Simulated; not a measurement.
# P2Hg6, PBE: a self-consistent calculation at fixed positions

Program: an electronic-structure code (development build), plane waves with its own PAW datasets. The cell is a known structure type with other elements put in, then strained and with its atoms displaced. It was generated, and needn't be a real material.

## Input

Lengths are in Å, energies in eV and positions fractional. Keys for the starting density, mixing and convergence are left out.

```yaml
crystal:
  lattice:
    - [3.055532, 5.327471, -0.018853]
    - [-3.034131, 5.315115, 0.027722]
    - [-0.053304, -3.542452, 6.082555]
  atoms:
    - { symbol: P, position: [0.190693, 0.179198, 0.587878] }
    - { symbol: P, position: [0.777091, 0.796533, 0.373825] }
    - { symbol: Hg, position: [0.422328, 0.040464, 0.252435] }
    - { symbol: Hg, position: [0.727552, 0.430392, 0.26412] }
    - { symbol: Hg, position: [0.065702, 0.767398, 0.257381] }
    - { symbol: Hg, position: [0.594222, 0.940882, 0.768493] }
    - { symbol: Hg, position: [0.260526, 0.564098, 0.75015] }
    - { symbol: Hg, position: [0.919385, 0.21661, 0.726175] }
kpoints:
  mp_grid: { grid: [4, 4, 3], shift: [0.5, 0.0, 0.5] }
magnetization:
  spin_polarized: false
scf:
  occupations: { method: fermi_dirac }
  lower_state_search: "off"
hamiltonian:
  pseudopotentials: { kind: paw }
  xc: pbe
basis:
  ecutwfc: 420
```

## Result

- Free energy: -84383.4777 eV per cell, -10547.9347 eV per atom (its zero depends on the PAW datasets)
- Energy extrapolated to zero smearing: -84383.4011 eV per cell
- Valence electrons: 130
- k-points at the start of the run: 24
- Spin: not polarised

Electrons near each atom are the smooth valence density's integral over a sphere (radii in Å: P 1.39, Hg 1.40). The spheres may overlap, only waves up to 11 Å⁻¹ are summed, and the values aren't ionic charges.

| Atom | Electrons |
|---|---|
| P 1 | 5.28 |
| P 2 | 6.18 |
| Hg 3 | 18.94 |
| Hg 4 | 18.73 |
| Hg 5 | 18.74 |
| Hg 6 | 18.67 |
| Hg 7 | 18.63 |
| Hg 8 | 18.74 |

Long-wave Fourier components of the smooth valence density, as its integral over the cell times exp(-iG·r), in electrons:

| h k l | d, Å | Re | Im |
|---|---|---|---|
| 0 0 1 | 6.085 | -9.19 | -0.90 |
| 1 1 -1 | 5.106 | 6.74 | 2.03 |
| 0 1 0 | 5.088 | 8.99 | 1.85 |
| 1 0 0 | 5.068 | -0.29 | 2.97 |
| 1 0 -1 | 4.605 | -10.5 | -2.33 |
| 1 1 0 | 4.601 | -1.76 | 1.60 |
| 0 1 -1 | 4.540 | -11.8 | 2.56 |
| 0 1 1 | 3.476 | 10.7 | 3.37 |
| 1 1 -2 | 3.461 | 1.93 | 1.43 |
| 1 0 1 | 3.436 | -0.44 | 0.55 |
| 2 1 -1 | 3.071 | -42.6 | -3.22 |
| 1 2 -1 | 3.060 | -29.4 | -3.05 |
| 1 -1 0 | 3.045 | -28.1 | 1.88 |
| 0 0 2 | 3.042 | -73.7 | 3.22 |

This state isn't known to be the ground state.
